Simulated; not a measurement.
# F6CdTi, a composed functional: a self-consistent calculation at fixed positions

Program: an electronic-structure code (development build), plane waves with its own PAW datasets. The cell matches entry 1527894 of the Crystallography Open Database, at 1.034 times its volume per atom.

## Input

Lengths are in Å, energies in eV and positions fractional. Keys for the starting density, mixing and convergence are left out.

```yaml
crystal:
  lattice:
    - [5.420996, 0.0, 0.0]
    - [-2.710498, 4.694724, 0.0]
    - [-2.710498, 1.564908, 4.783827]
  atoms:
    - { symbol: F, position: [0.385, 0.96, 0.21] }
    - { symbol: F, position: [0.04, 0.215, 0.21] }
    - { symbol: F, position: [0.785, 0.615, 0.21] }
    - { symbol: F, position: [0.615, 0.04, 0.79] }
    - { symbol: F, position: [0.96, 0.785, 0.79] }
    - { symbol: F, position: [0.215, 0.385, 0.79] }
    - { symbol: Cd, position: [0.0, 0.0, 0.0] }
    - { symbol: Ti, position: [0.5, 0.5, 0.5] }
kpoints:
  mp_grid: { grid: [3, 3, 2], shift: [0, 0, 0] }
magnetization:
  spin_polarized: false
scf:
  occupations: { method: methfessel_paxton, width: 0.0138 }
hamiltonian:
  pseudopotentials: { kind: paw }
  xc: { exchange: pbesol, correlation: pbesol, exx: { coeff: 0.165 } }
basis:
  ecutwfc: 420
```

## Result

The hybrid ran on the mesh above. Its free energy and density were then corrected to a 4×4×4 mesh, by adding the change that a PBEsol run showed between the two meshes.

- Free energy: -15483.7563 eV per cell, -1935.4695 eV per atom (its zero depends on the PAW datasets)
- Valence electrons: 74
- k-points at the start of the run: 10
- Spin: not polarised

Electrons near each atom are the smooth valence density's integral over a sphere (radii in Å: F 0.96, Cd 1.40, Ti 1.40). The spheres may overlap, only waves up to 11 Å⁻¹ are summed, and the values aren't ionic charges.

| Atom | Electrons |
|---|---|
| F 1 | 6.69 |
| F 2 | 6.69 |
| F 3 | 6.69 |
| F 4 | 6.69 |
| F 5 | 6.69 |
| F 6 | 6.69 |
| Cd 7 | 20.12 |
| Ti 8 | 9.80 |

Long-wave Fourier components of the smooth valence density, as its integral over the cell times exp(-iG·r), in electrons:

| h k l | d, Å | Re | Im |
|---|---|---|---|
| 0 0 1 | 4.784 | 17.2 | 0.00 |
| 1 0 0 | 4.462 | 13.0 | 0.00 |
| 1 -1 -1 | 4.462 | 13.1 | 0.00 |
| 0 1 0 | 4.462 | 13.1 | 0.00 |
| 0 1 1 | 3.929 | 24.0 | 0.00 |
| 1 0 -1 | 3.929 | 24.0 | 0.00 |
| 1 -1 0 | 3.929 | 24.0 | 0.00 |
| 1 -1 -2 | 2.851 | 21.5 | 0.00 |
| 0 1 -1 | 2.851 | 21.5 | 0.00 |
| 1 0 1 | 2.851 | 21.5 | 0.00 |
| 1 1 0 | 2.711 | 4.48 | 0.00 |
| 1 -2 -1 | 2.711 | 4.48 | 0.00 |
| 2 -1 -1 | 2.711 | 4.48 | 0.00 |
| 1 0 -2 | 2.449 | 1.55 | 0.00 |

This state isn't known to be the ground state.
